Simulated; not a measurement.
# Ru2As4La2, PBE: a self-consistent calculation at fixed positions

Program: an electronic-structure code (development build), plane waves with its own PAW datasets. The cell is a known structure type with other elements put in, at an estimated volume. It was generated, and needn't be a real material.

## Input

Lengths are in Å, energies in eV and positions fractional. Keys for the starting density, mixing and convergence are left out.

```yaml
crystal:
  lattice:
    - [4.16886055, 0.0, 0.0]
    - [0.0, 4.16886055, 0.0]
    - [0.0, 0.0, 9.80377733]
  atoms:
    - { symbol: Ru, position: [0.75, 0.25, 0.0], spin: 2, spin_axis: [-0.43172, -0.48567, -0.76009] }
    - { symbol: Ru, position: [0.25, 0.75, 0.0], spin: 2, spin_axis: [-0.77172, -0.55544, 0.30972] }
    - { symbol: As, position: [0.25, 0.25, 0.1694] }
    - { symbol: As, position: [0.75, 0.75, 0.8306] }
    - { symbol: La, position: [0.25, 0.25, 0.75315] }
    - { symbol: La, position: [0.75, 0.75, 0.24685] }
    - { symbol: As, position: [0.75, 0.25, 0.5] }
    - { symbol: As, position: [0.25, 0.75, 0.5] }
kpoints:
  mp_grid: { grid: [4, 4, 2], shift: [0.5, 0.5, 0.5] }
magnetization:
  noncollinear: true
  spin_orbit: false
scf:
  occupations: { method: fermi_dirac, width: 0.04 }
hamiltonian:
  pseudopotentials: { kind: paw }
  xc: pbe
basis:
  ecutwfc: 420
```

## Result

- Free energy: -43687.5310 eV per cell, -5460.9414 eV per atom (its zero depends on the PAW datasets)
- Energy extrapolated to zero smearing: -43687.5123 eV per cell
- Valence electrons: 114
- k-points at the start of the run: 3
- Spin: spinor wavefunctions
- Total spin moment of the cell: about (-0.2, -0.2, -0.1) μB

Electrons near each atom are the smooth valence density's integral over a sphere (radii in Å: Ru 1.40, As 1.40, La 1.40). The spheres may overlap, only waves up to 11 Å⁻¹ are summed, and the values aren't ionic charges. The spin moments are the program's own, under a smooth weight round each atom that overlaps its neighbours', so an atom can show some of a neighbour's spin and they needn't add up to the total.

| Atom | Electrons | Spin moment (x, y, z), μB |
|---|---|---|
| Ru 1 | 15.11 | -0.07, -0.06, -0.03 |
| Ru 2 | 15.11 | -0.07, -0.06, -0.03 |
| As 3 | 14.19 | 0.00, 0.00, 0.00 |
| As 4 | 14.19 | 0.00, 0.00, 0.00 |
| La 5 | 8.29 | 0.00, 0.00, 0.00 |
| La 6 | 8.29 | 0.00, 0.00, 0.00 |
| As 7 | 13.85 | 0.00, 0.00, 0.00 |
| As 8 | 13.85 | 0.00, 0.00, 0.00 |

Long-wave Fourier components of the smooth valence density, as its integral over the cell times exp(-iG·r), in electrons:

| h k l | d, Å | Re | Im |
|---|---|---|---|
| 0 0 1 | 9.804 | 16.0 | 0.00 |
| 0 0 2 | 4.902 | 23.7 | 0.00 |
| 0 1 1 | 3.836 | -8.77 | 0.00 |
| 0 1 -1 | 3.836 | 8.77 | 0.00 |
| 1 0 1 | 3.836 | -8.77 | 0.00 |
| 1 0 -1 | 3.836 | 8.77 | 0.00 |
| 0 0 3 | 3.268 | -22.0 | 0.00 |
| 0 1 2 | 3.176 | -17.2 | 0.00 |
| 0 1 -2 | 3.176 | 17.2 | 0.00 |
| 1 0 2 | 3.176 | -17.2 | 0.00 |
| 1 0 -2 | 3.176 | 17.2 | 0.00 |
| 1 1 0 | 2.948 | 11.3 | 0.00 |
| 1 -1 0 | 2.948 | -11.3 | 0.00 |
| 1 1 1 | 2.823 | -10.5 | 0.00 |

This state isn't known to be the ground state.
